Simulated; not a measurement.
# Ru, r2SCAN: a self-consistent calculation at fixed positions

Program: an electronic-structure code (development build), plane waves with its own PAW datasets. The system is an isolated atom, molecule or cluster in a periodic box.

## Input

Lengths are in Å, energies in eV and positions fractional. Keys for the starting density, mixing and convergence are left out.

```yaml
crystal:
  lattice:
    - [9.635524, 0.0, 0.0]
    - [0.0, 9.635524, 0.0]
    - [0.0, 0.0, 9.635524]
  atoms:
    - { symbol: Ru, position: [0.5, 0.5, 0.5], spin: 4.0 }
kpoints:
  mp_grid: { grid: [1, 1, 1], shift: [0.0, 0.0, 0.0] }
magnetization:
  spin_polarized: true
scf:
  occupations: { method: fermi_dirac }
hamiltonian:
  pseudopotentials: { kind: paw }
  xc: r2scan
basis:
  ecutwfc: 500
```

## Result

- Free energy: -5884.4155 eV per cell, -5884.4155 eV per atom (its zero depends on the PAW datasets)
- Energy extrapolated to zero smearing: -5884.4152 eV per cell
- Valence electrons: 16
- k-points at the start of the run: 1
- Spin: collinear
- Total spin moment of the cell: about 4.0 μB

Electrons near each atom are the smooth valence density's integral over a sphere (radii in Å: Ru 1.40). The spheres may overlap, only waves up to 11 Å⁻¹ are summed, and the values aren't ionic charges. The spin moments are the program's own, from other spheres that don't overlap.

| Atom | Electrons | Spin moment, μB |
|---|---|---|
| Ru 1 | 14.48 | 4.00 |

Long-wave Fourier components of the smooth valence density, as its integral over the cell times exp(-iG·r), in electrons:

| h k l | d, Å | Re | Im |
|---|---|---|---|
| 0 0 1 | 9.636 | -15.1 | 0.00 |
| 0 1 0 | 9.636 | -15.1 | 0.00 |
| 1 0 0 | 9.636 | -15.1 | 0.00 |
| 0 1 1 | 6.813 | 14.3 | 0.00 |
| 0 1 -1 | 6.813 | 14.3 | 0.00 |
| 1 0 1 | 6.813 | 14.3 | 0.00 |
| 1 0 -1 | 6.813 | 14.3 | 0.00 |
| 1 1 0 | 6.813 | 14.3 | 0.00 |
| 1 -1 0 | 6.813 | 14.3 | 0.00 |
| 1 1 1 | 5.563 | -13.5 | 0.00 |
| 1 1 -1 | 5.563 | -13.5 | 0.00 |
| 1 -1 1 | 5.563 | -13.5 | 0.00 |
| 1 -1 -1 | 5.563 | -13.5 | 0.00 |
| 0 0 2 | 4.818 | 12.9 | 0.00 |

This state isn't known to be the ground state.
